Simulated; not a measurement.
# F6KRb2Bi, a composed functional: a self-consistent calculation at fixed positions

Program: an electronic-structure code (development build), plane waves with its own PAW datasets. The cell is disordered. It was generated, and needn't be a real material.

## Input

Lengths are in Å, energies in eV and positions fractional. Keys for the starting density, mixing and convergence are left out.

```yaml
crystal:
  lattice:
    - [5.651154, -0.059642, 0.268924]
    - [-0.360315, 6.594597, -0.461734]
    - [0.396874, -0.875596, 6.404134]
  atoms:
    - { symbol: F, position: [0.143259, 0.979563, 0.592361] }
    - { symbol: F, position: [0.433221, 0.835824, 0.823358] }
    - { symbol: F, position: [0.587914, 0.297914, 0.333852] }
    - { symbol: F, position: [0.255684, 0.78292, 0.203221] }
    - { symbol: F, position: [0.514736, 0.871988, 0.349603] }
    - { symbol: F, position: [0.966887, 0.70318, 0.323918] }
    - { symbol: K, position: [0.198216, 0.50279, 0.581439] }
    - { symbol: Rb, position: [0.101791, 0.129784, 0.054375] }
    - { symbol: Rb, position: [0.649174, 0.535592, 0.997897] }
    - { symbol: Bi, position: [0.720836, 0.049918, 0.65005] }
kpoints:
  mp_grid: { grid: [3, 3, 3], shift: [0.0, 0.5, 0.5] }
magnetization:
  spin_polarized: false
scf:
  occupations: { method: fermi_dirac }
  lower_state_search: "off"
hamiltonian:
  pseudopotentials: { kind: paw }
  xc: { exchange: { b88: 0.12, slater: 0.88 }, correlation: pbe }
basis:
  ecutwfc: 420
```

## Result

- Free energy: -24541.5901 eV per cell, -2454.1590 eV per atom (its zero depends on the PAW datasets)
- Energy extrapolated to zero smearing: -24541.5182 eV per cell
- Valence electrons: 84
- k-points at the start of the run: 14
- Spin: not polarised

Electrons near each atom are the smooth valence density's integral over a sphere (radii in Å: F 0.96, K 1.40, Rb 1.40, Bi 1.40). The spheres may overlap, only waves up to 11 Å⁻¹ are summed, and the values aren't ionic charges.

| Atom | Electrons |
|---|---|
| F 1 | 6.54 |
| F 2 | 6.58 |
| F 3 | 6.56 |
| F 4 | 6.52 |
| F 5 | 6.51 |
| F 6 | 6.53 |
| K 7 | 7.78 |
| Rb 8 | 7.43 |
| Rb 9 | 7.44 |
| Bi 10 | 12.50 |

Long-wave Fourier components of the smooth valence density, as its integral over the cell times exp(-iG·r), in electrons:

| h k l | d, Å | Re | Im |
|---|---|---|---|
| 0 1 0 | 6.470 | 14.6 | 10.8 |
| 0 0 1 | 6.305 | -11.1 | -2.78 |
| 1 0 0 | 5.618 | -6.54 | -2.61 |
| 0 1 -1 | 5.052 | -12.4 | -8.69 |
| 1 0 1 | 4.414 | -5.03 | -1.43 |
| 1 -1 0 | 4.344 | -11.1 | 1.91 |
| 1 1 0 | 4.147 | 9.27 | -1.42 |
| 0 1 1 | 4.120 | -0.70 | 8.51 |
| 1 0 -1 | 4.004 | 0.64 | -0.08 |
| 1 -1 1 | 3.991 | -7.35 | -2.91 |
| 1 1 -1 | 3.559 | 3.27 | -19.8 |
| 1 1 1 | 3.378 | 2.65 | -21.5 |
| 1 -1 -1 | 3.269 | 24.2 | -4.61 |
| 0 2 0 | 3.235 | 3.94 | 2.71 |

This state isn't known to be the ground state.
